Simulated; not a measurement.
# Ge2Mn6C2, revPBE: a self-consistent calculation at fixed positions

Program: an electronic-structure code (development build), plane waves with its own PAW datasets. The cell is strained, with displaced atoms. It was generated, and needn't be a real material.

## Input

Lengths are in Å, energies in eV and positions fractional. Keys for the starting density, mixing and convergence are left out.

```yaml
crystal:
  lattice:
    - [-0.132601, 5.443619, 0.10983]
    - [5.542947, -0.132601, 0.028777]
    - [2.683596, 2.573157, -4.155241]
  atoms:
    - { symbol: Ge, position: [0.750263, 0.250157, 0.497739] }
    - { symbol: Ge, position: [0.246628, 0.744017, 0.508042] }
    - { symbol: Mn, position: [0.700888, 0.198384, 0.007635] }
    - { symbol: Mn, position: [0.204294, 0.296329, 0.994778] }
    - { symbol: Mn, position: [0.301453, 0.803951, 0.998057] }
    - { symbol: Mn, position: [0.799202, 0.69961, 0.999708] }
    - { symbol: C, position: [0.001312, 0.00118, 0.004274] }
    - { symbol: C, position: [0.501943, 0.506695, 0.00184] }
    - { symbol: Mn, position: [0.251119, 0.24959, 0.502068] }
    - { symbol: Mn, position: [0.752125, 0.750952, 0.499079] }
kpoints:
  mp_grid: { grid: [4, 4, 4], shift: [0.0, 0.5, 0.0] }
magnetization:
  spin_polarized: false
scf:
  occupations: { method: fermi_dirac }
  lower_state_search: "off"
hamiltonian:
  pseudopotentials: { kind: paw }
  xc: revpbe
basis:
  ecutwfc: 420
```

## Result

- Free energy: -32512.8801 eV per cell, -3251.2880 eV per atom (its zero depends on the PAW datasets)
- Energy extrapolated to zero smearing: -32512.5586 eV per cell
- Valence electrons: 126
- k-points at the start of the run: 32
- Spin: not polarised

Electrons near each atom are the smooth valence density's integral over a sphere (radii in Å: Ge 1.40, Mn 1.40, C 1.06). The spheres may overlap, only waves up to 11 Å⁻¹ are summed, and the values aren't ionic charges.

| Atom | Electrons |
|---|---|
| Ge 1 | 12.93 |
| Ge 2 | 12.95 |
| Mn 3 | 14.74 |
| Mn 4 | 15.01 |
| Mn 5 | 14.80 |
| Mn 6 | 15.02 |
| C 7 | 4.06 |
| C 8 | 4.02 |
| Mn 9 | 14.55 |
| Mn 10 | 14.57 |

Long-wave Fourier components of the smooth valence density, as its integral over the cell times exp(-iG·r), in electrons:

| h k l | d, Å | Re | Im |
|---|---|---|---|
| 1 0 0 | 4.656 | -0.09 | -0.01 |
| 0 1 0 | 4.656 | 0.33 | -0.05 |
| 0 1 1 | 4.606 | 0.16 | -0.35 |
| 1 0 1 | 4.489 | 1.31 | 0.19 |
| 0 0 1 | 4.222 | 8.01 | 0.37 |
| 1 -1 0 | 3.977 | 3.52 | -0.40 |
| 1 1 1 | 3.788 | 3.12 | -1.99 |
| 1 -1 -1 | 2.925 | -0.37 | -0.63 |
| 1 1 0 | 2.871 | -1.13 | 0.33 |
| 1 -1 1 | 2.865 | -0.72 | -0.02 |
| 1 1 2 | 2.771 | -0.42 | -1.67 |
| 0 2 1 | 2.769 | 10.1 | -0.30 |
| 2 0 1 | 2.718 | 9.77 | -0.02 |
| 1 0 -1 | 2.541 | -2.10 | -0.19 |

This state isn't known to be the ground state.
